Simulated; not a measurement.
# Mn2Cr4O8, r2SCAN: a self-consistent calculation at fixed positions

Program: an electronic-structure code (development build), plane waves with its own PAW datasets. The cell is a slab in vacuum. It was generated, and needn't be a real material.

## Input

Lengths are in Å, energies in eV and positions fractional. Keys for the starting density, mixing and convergence are left out.

```yaml
crystal:
  lattice:
    - [6.061903, 0.0, 0.0]
    - [2.993251, 5.227991, 0.0]
    - [0.0, 0.0, 21.51398086]
  atoms:
    - { symbol: Mn, position: [0.044012, 0.011007, 0.39509192] }
    - { symbol: Mn, position: [0.325128, 0.369462, 0.45185566] }
    - { symbol: Cr, position: [0.834426, 0.859662, 0.5396045] }
    - { symbol: Cr, position: [0.699944, 0.710256, 0.42633968] }
    - { symbol: Cr, position: [0.854642, 0.358492, 0.54298452] }
    - { symbol: Cr, position: [0.366046, 0.813269, 0.55055298] }
    - { symbol: O, position: [0.536272, 0.533803, 0.50147848] }
    - { symbol: O, position: [0.994278, 0.025117, 0.49110133] }
    - { symbol: O, position: [0.521176, 0.994191, 0.48472217] }
    - { symbol: O, position: [0.710685, 0.2009, 0.60078355] }
    - { symbol: O, position: [0.661904, 0.683181, 0.59725016] }
    - { symbol: O, position: [0.149497, 0.155704, 0.60490808] }
    - { symbol: O, position: [0.990178, 0.527144, 0.50078318] }
    - { symbol: O, position: [0.146674, 0.719104, 0.59699389] }
kpoints:
  mp_grid: { grid: [4, 4, 1], shift: [0.0, 0.0, 0.0] }
magnetization:
  spin_polarized: false
scf:
  occupations: { method: fermi_dirac, width: 0.1266 }
  lower_state_search: "off"
hamiltonian:
  pseudopotentials: { kind: paw }
  xc: r2scan
efield:
  axis: 3
  dipole_correction: true
basis:
  ecutwfc: 500
```

## Result

- Free energy: -25866.3554 eV per cell, -1847.5968 eV per atom (its zero depends on the PAW datasets)
- Energy extrapolated to zero smearing: -25865.6149 eV per cell
- Valence electrons: 134
- k-points at the start of the run: 10
- Spin: not polarised

Electrons near each atom are the smooth valence density's integral over a sphere (radii in Å: Mn 1.40, Cr 1.40, O 0.95). The spheres may overlap, only waves up to 11 Å⁻¹ are summed, and the values aren't ionic charges.

| Atom | Electrons |
|---|---|
| Mn 1 | 13.84 |
| Mn 2 | 14.00 |
| Cr 3 | 13.62 |
| Cr 4 | 12.97 |
| Cr 5 | 14.10 |
| Cr 6 | 13.98 |
| O 7 | 5.73 |
| O 8 | 5.63 |
| O 9 | 5.66 |
| O 10 | 5.39 |
| O 11 | 5.56 |
| O 12 | 5.38 |
| O 13 | 5.75 |
| O 14 | 5.44 |

Long-wave Fourier components of the smooth valence density, as the integral over the cell of the density times exp(-iG·r), in electrons:

| h k l | d, Å | Re | Im |
|---|---|---|---|
| 0 0 1 | 21.514 | -121 | 5.09 |
| 0 0 2 | 10.757 | 88.0 | -9.15 |
| 0 0 3 | 7.171 | -46.1 | 11.4 |
| 0 0 4 | 5.378 | 9.15 | -11.5 |
| 1 0 0 | 5.261 | 10.8 | 10.6 |
| 0 1 0 | 5.228 | 7.33 | 13.9 |
| 1 1 0 | 5.228 | 4.26 | -14.0 |
| 1 0 1 | 5.110 | -11.6 | -11.9 |
| 1 0 -1 | 5.110 | -4.89 | -8.54 |
| 0 1 1 | 5.080 | -6.21 | -15.4 |
| 0 1 -1 | 5.080 | -3.29 | -10.3 |
| 1 1 1 | 5.080 | 1.33 | 13.6 |
| 1 1 -1 | 5.080 | -5.67 | 9.87 |
| 1 0 2 | 4.726 | 8.17 | 10.3 |

This state isn't known to be the ground state. Spin polarisation was switched off, and a magnetic state may lie much lower.
